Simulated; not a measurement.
# VF3K, LC-ωPBE: a self-consistent calculation at fixed positions

Program: an electronic-structure code (development build), plane waves with its own PAW datasets. The cell matches entry 4344527 of the Crystallography Open Database, at 1.038 times its volume per atom.

## Input

Lengths are in Å, energies in eV and positions fractional. Keys for the starting density, mixing and convergence are left out.

```yaml
crystal:
  lattice:
    - [4.183065, 0.0, 0.0]
    - [0.0, 4.183065, 0.0]
    - [0.0, 0.0, 4.183065]
  atoms:
    - { symbol: V, position: [0.5, 0.5, 0.5] }
    - { symbol: F, position: [0.5, 0.5, 0.0] }
    - { symbol: F, position: [0.0, 0.5, 0.5] }
    - { symbol: F, position: [0.5, 0.0, 0.5] }
    - { symbol: K, position: [0.0, 0.0, 0.0] }
kpoints:
  mp_grid: { grid: [3, 3, 3], shift: [0, 0, 0] }
magnetization:
  spin_polarized: false
scf:
  occupations: { method: cold, width: 0.1039 }
hamiltonian:
  pseudopotentials: { kind: paw }
  xc: lc_wpbe
basis:
  ecutwfc: 420
```

## Result

The hybrid ran on the mesh above. Its free energy and density were then corrected to a 4×4×4 mesh, by adding the change that a PBE run showed between the two meshes.

- Free energy: -6880.8400 eV per cell, -1376.1680 eV per atom (its zero depends on the PAW datasets)
- Valence electrons: 43
- k-points at the start of the run: 4
- Spin: not polarised

Electrons near each atom are the smooth valence density's integral over a sphere (radii in Å: V 1.40, F 0.96, K 1.40). The spheres may overlap, only waves up to 11 Å⁻¹ are summed, and the values aren't ionic charges.

| Atom | Electrons |
|---|---|
| V 1 | 12.20 |
| F 2 | 6.73 |
| F 3 | 6.73 |
| F 4 | 6.73 |
| K 5 | 7.81 |

Long-wave Fourier components of the smooth valence density, as its integral over the cell times exp(-iG·r), in electrons:

| h k l | d, Å | Re | Im |
|---|---|---|---|
| 0 0 1 | 4.183 | -9.85 | 0.00 |
| 0 1 0 | 4.183 | -9.85 | 0.00 |
| 1 0 0 | 4.183 | -9.85 | 0.00 |
| 0 1 1 | 2.958 | 7.74 | 0.00 |
| 0 1 -1 | 2.958 | 7.74 | 0.00 |
| 1 0 1 | 2.958 | 7.74 | 0.00 |
| 1 0 -1 | 2.958 | 7.74 | 0.00 |
| 1 1 0 | 2.958 | 7.74 | 0.00 |
| 1 -1 0 | 2.958 | 7.74 | 0.00 |
| 1 1 1 | 2.415 | 11.3 | 0.00 |
| 1 1 -1 | 2.415 | 11.3 | 0.00 |
| 1 -1 1 | 2.415 | 11.3 | 0.00 |
| 1 -1 -1 | 2.415 | 11.3 | 0.00 |
| 0 0 2 | 2.091 | 21.8 | 0.00 |

This state isn't known to be the ground state.
